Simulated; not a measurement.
# Ni4Si8, r2SCAN: a self-consistent calculation at fixed positions

Program: an electronic-structure code (development build), plane waves with its own PAW datasets. The cell is a slab in vacuum. It was generated, and needn't be a real material.

## Input

Lengths are in Å, energies in eV and positions fractional. Keys for the starting density, mixing and convergence are left out.

```yaml
crystal:
  lattice:
    - [5.60027, 0.0, 0.0]
    - [0.004926, -4.714969, 0.0]
    - [0.0, 0.0, 22.21167259]
  atoms:
    - { symbol: Ni, position: [0.290892, 0.148586, 0.39621632] }
    - { symbol: Ni, position: [0.307026, 0.200108, 0.54268474] }
    - { symbol: Ni, position: [0.74443, 0.837393, 0.4577812] }
    - { symbol: Ni, position: [0.748744, 0.828669, 0.61731833] }
    - { symbol: Si, position: [0.099602, 0.654481, 0.38268167] }
    - { symbol: Si, position: [0.106982, 0.602943, 0.53621526] }
    - { symbol: Si, position: [0.47336, 0.669554, 0.38872514] }
    - { symbol: Si, position: [0.447031, 0.659685, 0.54243836] }
    - { symbol: Si, position: [0.570284, 0.359978, 0.45842241] }
    - { symbol: Si, position: [0.602879, 0.346807, 0.60879984] }
    - { symbol: Si, position: [0.975491, 0.361074, 0.46953879] }
    - { symbol: Si, position: [0.945639, 0.398153, 0.61044528] }
kpoints:
  mp_grid: { grid: [3, 4, 1], shift: [0.5, 0.0, 0.0] }
magnetization:
  spin_polarized: false
scf:
  occupations: { method: fermi_dirac }
  lower_state_search: "off"
hamiltonian:
  pseudopotentials: { kind: paw }
  xc: r2scan
efield:
  axis: 3
  dipole_correction: true
basis:
  ecutwfc: 500
```

## Result

- Free energy: -28482.2450 eV per cell, -2373.5204 eV per atom (its zero depends on the PAW datasets)
- Energy extrapolated to zero smearing: -28482.1260 eV per cell
- Valence electrons: 104
- k-points at the start of the run: 7
- Spin: not polarised

Electrons near each atom are the smooth valence density's integral over a sphere (radii in Å: Ni 1.38, Si 1.40). The spheres may overlap, only waves up to 11 Å⁻¹ are summed, and the values aren't ionic charges.

| Atom | Electrons |
|---|---|
| Ni 1 | 17.53 |
| Ni 2 | 17.90 |
| Ni 3 | 17.58 |
| Ni 4 | 17.45 |
| Si 5 | 3.38 |
| Si 6 | 4.47 |
| Si 7 | 3.71 |
| Si 8 | 4.05 |
| Si 9 | 3.81 |
| Si 10 | 3.88 |
| Si 11 | 3.83 |
| Si 12 | 3.90 |

Long-wave Fourier components of the smooth valence density, as its integral over the cell times exp(-iG·r), in electrons:

| h k l | d, Å | Re | Im |
|---|---|---|---|
| 0 0 1 | 22.212 | -89.1 | 1.20 |
| 0 0 2 | 11.106 | 51.9 | -0.85 |
| 0 0 3 | 7.404 | -10.3 | -1.38 |
| 1 0 0 | 5.600 | -11.0 | 1.04 |
| 0 0 4 | 5.553 | -18.3 | 4.15 |
| 1 0 1 | 5.430 | -4.44 | 1.50 |
| 1 0 -1 | 5.430 | 24.0 | -1.49 |
| 1 0 2 | 5.000 | 11.0 | -4.11 |
| 1 0 -2 | 5.000 | -24.2 | -0.36 |
| 0 1 0 | 4.715 | 18.0 | 0.10 |
| 0 1 1 | 4.612 | -21.9 | -1.04 |
| 0 1 -1 | 4.612 | -8.82 | 3.19 |
| 1 0 3 | 4.466 | -3.40 | 4.18 |
| 1 0 -3 | 4.466 | 8.44 | 2.98 |

This state isn't known to be the ground state.
